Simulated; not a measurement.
# NCH, PBE: a self-consistent calculation at fixed positions

Program: an electronic-structure code (development build), plane waves with its own PAW datasets. The system is an isolated atom, molecule or cluster in a periodic box.

## Input

Lengths are in Å, energies in eV and positions fractional. Keys for the starting density, mixing and convergence are left out.

```yaml
crystal:
  lattice:
    - [13.33022, 0.0, 0.0]
    - [0.0, 12.94911, 0.0]
    - [0.0, 0.0, 12.253615]
  atoms:
    - { symbol: "N", position: [0.564656439, 0.448156297, 0.473592905] }
    - { symbol: C, position: [0.496274594, 0.510208444, 0.509471046] }
    - { symbol: H, position: [0.435343561, 0.551843703, 0.526407095] }
kpoints:
  mp_grid: { grid: [1, 1, 1], shift: [0.0, 0.0, 0.0] }
magnetization:
  spin_polarized: false
scf:
  occupations: { method: fixed }
  lower_state_search: "off"
hamiltonian:
  pseudopotentials: { kind: paw }
  xc: pbe
basis:
  ecutwfc: 420
```

## Result

- Free energy: -648.6030 eV per cell, -216.2010 eV per atom (its zero depends on the PAW datasets)
- Valence electrons: 10
- k-points at the start of the run: 1
- Spin: not polarised

Electrons near each atom are the smooth valence density's integral over a sphere (radii in Å: N 1.02, C 1.06, H 0.66). The spheres may overlap, only waves up to 11 Å⁻¹ are summed, and the values aren't ionic charges.

| Atom | Electrons |
|---|---|
| N 1 | 4.87 |
| C 2 | 4.39 |
| H 3 | 0.95 |

Long-wave Fourier components of the smooth valence density, as its integral over the cell times exp(-iG·r), in electrons:

| h k l | d, Å | Re | Im |
|---|---|---|---|
| 1 0 0 | 13.330 | -9.25 | 1.64 |
| 0 1 0 | 12.949 | -9.39 | -1.15 |
| 0 0 1 | 12.254 | -9.59 | -0.49 |
| 1 1 0 | 9.288 | 9.43 | -0.50 |
| 1 -1 0 | 9.288 | 7.97 | -2.51 |
| 1 0 1 | 9.021 | 9.25 | -1.15 |
| 1 0 -1 | 9.021 | 8.50 | -1.99 |
| 0 1 1 | 8.900 | 8.70 | 1.54 |
| 0 1 -1 | 8.900 | 9.33 | 0.66 |
| 1 1 1 | 7.402 | -9.12 | 0.01 |
| 1 1 -1 | 7.402 | -8.99 | 0.94 |
| 1 -1 1 | 7.402 | -8.28 | 2.11 |
| 1 -1 -1 | 7.402 | -7.02 | 2.68 |
| 2 0 0 | 6.665 | 7.26 | -2.75 |

This state isn't known to be the ground state.
